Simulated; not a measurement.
# V2P2Na2H10, r2SCAN +U: a self-consistent calculation at fixed positions

Program: an electronic-structure code (development build), plane waves with its own PAW datasets. The cell is a known structure type with other elements put in, then strained and with its atoms displaced. It was generated, and needn't be a real material.

## Input

Lengths are in Å, energies in eV and positions fractional. Keys for the starting density, mixing and convergence are left out.

```yaml
crystal:
  lattice:
    - [6.581723, 0.070463, 0.093293]
    - [0.091341, 8.451844, 0.111017]
    - [-2.969087, 0.051733, 6.248703]
  atoms:
    - { symbol: V, position: [0.748124, 0.261489, 0.009094] }
    - { symbol: V, position: [0.253231, 0.771134, 0.981683] }
    - { symbol: P, position: [0.254784, 0.432901, 0.235518] }
    - { symbol: P, position: [0.770889, 0.918753, 0.765022] }
    - { symbol: Na, position: [0.253701, 0.415955, 0.730022] }
    - { symbol: Na, position: [0.767219, 0.916163, 0.305203] }
    - { symbol: H, position: [0.757549, 0.18254, 0.757603] }
    - { symbol: H, position: [0.253641, 0.684211, 0.244654] }
    - { symbol: H, position: [0.851581, 0.037289, 0.131941] }
    - { symbol: H, position: [0.151007, 0.538715, 0.869978] }
    - { symbol: H, position: [0.084544, 0.323145, 0.123953] }
    - { symbol: H, position: [0.948548, 0.823516, 0.895956] }
    - { symbol: H, position: [0.642471, 0.461856, 0.846323] }
    - { symbol: H, position: [0.357217, 0.971765, 0.121793] }
    - { symbol: H, position: [0.450431, 0.191769, 0.920089] }
    - { symbol: H, position: [0.569149, 0.675138, 0.10459] }
kpoints:
  mp_grid: { grid: [3, 2, 3], shift: [0.0, 0.5, 0.0] }
magnetization:
  spin_polarized: false
scf:
  occupations: { method: fermi_dirac }
  lower_state_search: "off"
hamiltonian:
  pseudopotentials: { kind: paw }
  xc: r2scan
  hubbard:
    projectors: all-electron-ortho-atomic
    sites: [{ species: V, l: d, u: 5.35, j: 0.81 }]
basis:
  ecutwfc: 500
```

## Result

- Free energy: -10469.5159 eV per cell, -654.3447 eV per atom (its zero depends on the PAW datasets)
- Energy extrapolated to zero smearing: -10469.4869 eV per cell
- Valence electrons: 64
- k-points at the start of the run: 9
- Spin: not polarised

Electrons near each atom are the smooth valence density's integral over a sphere (radii in Å: V 1.40, P 1.39, Na 1.40, H 0.66). The spheres may overlap, only waves up to 11 Å⁻¹ are summed, and the values aren't ionic charges.

| Atom | Electrons |
|---|---|
| V 1 | 11.63 |
| V 2 | 11.62 |
| P 3 | 4.21 |
| P 4 | 4.29 |
| Na 5 | 8.30 |
| Na 6 | 8.25 |
| H 7 | 0.56 |
| H 8 | 0.56 |
| H 9 | 0.62 |
| H 10 | 0.61 |
| H 11 | 0.76 |
| H 12 | 0.82 |
| H 13 | 0.59 |
| H 14 | 0.59 |
| H 15 | 0.60 |
| H 16 | 0.57 |

Eigenvalues of the Hubbard occupation matrices (for one spin):

- V 1 3d: 0.01 0.01 0.11 0.61 0.96
- V 2 3d: 0.01 0.01 0.12 0.61 0.96

Long-wave Fourier components of the smooth valence density, as its integral over the cell times exp(-iG·r), in electrons:

| h k l | d, Å | Re | Im |
|---|---|---|---|
| 0 1 0 | 8.448 | 0.48 | 0.20 |
| 0 0 1 | 6.289 | 25.3 | 1.01 |
| 1 0 0 | 5.983 | 0.12 | -0.11 |
| 1 0 -1 | 5.673 | -8.70 | -1.42 |
| 0 1 1 | 5.109 | 3.64 | -8.63 |
| 0 1 -1 | 4.982 | -4.97 | 6.73 |
| 1 1 0 | 4.954 | 12.7 | 18.9 |
| 1 -1 0 | 4.814 | -9.54 | 17.0 |
| 1 1 -1 | 4.721 | 23.3 | -4.81 |
| 1 -1 -1 | 4.698 | -23.7 | -4.08 |
| 0 2 0 | 4.224 | -8.62 | 20.3 |
| 1 0 1 | 3.642 | 7.65 | -2.07 |
| 0 2 1 | 3.550 | -20.0 | 0.23 |
| 1 2 0 | 3.502 | 2.13 | 1.32 |

This state isn't known to be the ground state.
